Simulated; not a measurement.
# B2Nd2Co2, PBE: a self-consistent calculation at fixed positions

Program: an electronic-structure code (development build), plane waves with its own PAW datasets. The cell is a known structure type with other elements put in, at an estimated volume. It was generated, and needn't be a real material.

## Input

Lengths are in Å, energies in eV and positions fractional. Keys for the starting density, mixing and convergence are left out.

```yaml
crystal:
  lattice:
    - [3.91292227, 0.0, 0.0]
    - [0.0, 3.91292227, 0.0]
    - [0.0, 0.0, 6.41284384]
  atoms:
    - { symbol: B, position: [0.0, 0.5, 0.81] }
    - { symbol: B, position: [0.5, 0.0, 0.19] }
    - { symbol: Nd, position: [0.0, 0.5, 0.31], spin: 3.0 }
    - { symbol: Nd, position: [0.5, 0.0, 0.69], spin: 3.0 }
    - { symbol: Co, position: [0.0, 0.0, 0.0], spin: 3.0 }
    - { symbol: Co, position: [0.5, 0.5, 0.0], spin: 3.0 }
kpoints:
  mp_grid: { grid: [5, 5, 3], shift: [0.5, 0.5, 0.0] }
magnetization:
  spin_polarized: true
scf:
  occupations: { method: fermi_dirac }
hamiltonian:
  pseudopotentials: { kind: paw }
  xc: pbe
basis:
  ecutwfc: 420
```

## Result

- Free energy: -25226.8605 eV per cell, -4204.4768 eV per atom (its zero depends on the PAW datasets)
- Energy extrapolated to zero smearing: -25226.6553 eV per cell
- Valence electrons: 68
- k-points at the start of the run: 38 (the crystal's symmetry wasn't imposed)
- Spin: collinear
- Total spin moment of the cell: about 6.8 μB

Electrons near each atom are the smooth valence density's integral over a sphere (radii in Å: B 1.15, Nd 1.40, Co 1.39). The spheres may overlap, only waves up to 11 Å⁻¹ are summed, and the values aren't ionic charges. The spin moments are the program's own, from other spheres that don't overlap.

| Atom | Electrons | Spin moment, μB |
|---|---|---|
| B 1 | 2.58 | 0.00 |
| B 2 | 2.58 | 0.00 |
| Nd 3 | 11.69 | 3.19 |
| Nd 4 | 11.69 | 3.19 |
| Co 5 | 16.85 | -0.17 |
| Co 6 | 16.85 | -0.17 |

Long-wave Fourier components of the smooth valence density, as its integral over the cell times exp(-iG·r), in electrons:

| h k l | d, Å | Re | Im |
|---|---|---|---|
| 0 0 1 | 6.413 | 25.1 | 0.00 |
| 0 1 1 | 3.340 | 0.00 | 10.9 |
| 0 1 -1 | 3.340 | 0.00 | -10.9 |
| 1 0 1 | 3.340 | 0.00 | -10.9 |
| 1 0 -1 | 3.340 | 0.00 | 10.9 |
| 0 0 2 | 3.206 | 13.2 | 0.00 |
| 1 1 0 | 2.767 | 9.92 | 0.00 |
| 1 -1 0 | 2.767 | 9.92 | 0.00 |
| 1 1 1 | 2.541 | 26.1 | 0.00 |
| 1 1 -1 | 2.541 | 26.1 | 0.00 |
| 1 -1 1 | 2.541 | 26.1 | 0.00 |
| 1 -1 -1 | 2.541 | 26.1 | 0.00 |
| 0 1 2 | 2.480 | 0.00 | -7.94 |
| 0 1 -2 | 2.480 | 0.00 | 7.94 |

This state isn't known to be the ground state. An open f shell has many self-consistent states, and a run often ends in a higher one.
